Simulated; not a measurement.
# Hg2Cl8PdRb2, PBE: a self-consistent calculation at fixed positions

Program: an electronic-structure code (development build), plane waves with its own PAW datasets. The cell is strained, with displaced atoms. It was generated, and needn't be a real material.

## Input

Lengths are in Å, energies in eV and positions fractional. Keys for the starting density, mixing and convergence are left out.

```yaml
crystal:
  lattice:
    - [5.462368, 3.140351, -0.018316]
    - [5.563914, -3.310838, -0.097655]
    - [3.326938, -0.157544, -9.232914]
  atoms:
    - { symbol: Hg, position: [0.145314, 0.097948, 0.622942] }
    - { symbol: Hg, position: [0.862465, 0.874173, 0.399333] }
    - { symbol: Cl, position: [0.934903, 0.896461, 0.67255] }
    - { symbol: Cl, position: [0.060948, 0.067028, 0.322411] }
    - { symbol: Cl, position: [0.854976, 0.396627, 0.86605] }
    - { symbol: Cl, position: [0.611257, 0.135744, 0.136703] }
    - { symbol: Cl, position: [0.10213, 0.613083, 0.139211] }
    - { symbol: Cl, position: [0.366396, 0.902649, 0.858846] }
    - { symbol: Pd, position: [0.994898, 0.01381, 0.986453] }
    - { symbol: Rb, position: [0.39519, 0.387128, 0.807771] }
    - { symbol: Rb, position: [0.588609, 0.64138, 0.166597] }
    - { symbol: Cl, position: [0.336494, 0.375267, 0.496563] }
    - { symbol: Cl, position: [0.633303, 0.675509, 0.481251] }
kpoints:
  mp_grid: { grid: [4, 3, 2], shift: [0.5, 0.5, 0.5] }
magnetization:
  spin_polarized: false
scf:
  occupations: { method: fermi_dirac }
  lower_state_search: "off"
hamiltonian:
  pseudopotentials: { kind: paw }
  xc: pbe
basis:
  ecutwfc: 420
```

## Result

- Free energy: -49781.3879 eV per cell, -3829.3375 eV per atom (its zero depends on the PAW datasets)
- Energy extrapolated to zero smearing: -49781.3878 eV per cell
- Valence electrons: 132
- k-points at the start of the run: 12
- Spin: not polarised

Electrons near each atom are the smooth valence density's integral over a sphere (radii in Å: Hg 1.40, Cl 1.28, Pd 1.40, Rb 1.40). The spheres may overlap, only waves up to 11 Å⁻¹ are summed, and the values aren't ionic charges.

| Atom | Electrons |
|---|---|
| Hg 1 | 18.69 |
| Hg 2 | 19.04 |
| Cl 3 | 6.39 |
| Cl 4 | 6.59 |
| Cl 5 | 6.31 |
| Cl 6 | 6.25 |
| Cl 7 | 6.22 |
| Cl 8 | 6.36 |
| Pd 9 | 17.54 |
| Rb 10 | 7.48 |
| Rb 11 | 7.48 |
| Cl 12 | 6.19 |
| Cl 13 | 6.33 |

Long-wave Fourier components of the smooth valence density, as its integral over the cell times exp(-iG·r), in electrons:

| h k l | d, Å | Re | Im |
|---|---|---|---|
| 0 0 1 | 9.195 | -6.70 | 2.91 |
| 0 1 0 | 5.523 | 34.5 | 3.18 |
| 1 0 0 | 5.419 | 29.4 | -0.58 |
| 1 1 1 | 5.374 | 34.4 | -1.32 |
| 0 1 1 | 5.235 | 11.3 | -1.98 |
| 1 1 0 | 5.166 | 17.9 | 0.10 |
| 1 0 1 | 5.042 | 16.4 | 2.91 |
| 0 0 2 | 4.598 | 12.8 | 1.70 |
| 1 0 -1 | 4.367 | -21.9 | -0.76 |
| 0 1 -1 | 4.354 | -21.9 | -7.81 |
| 1 1 2 | 4.247 | -5.69 | 3.56 |
| 0 1 2 | 3.958 | 1.87 | 3.00 |
| 1 1 -1 | 3.954 | -2.40 | -6.10 |
| 1 0 2 | 3.827 | -3.76 | 6.55 |

This state isn't known to be the ground state.
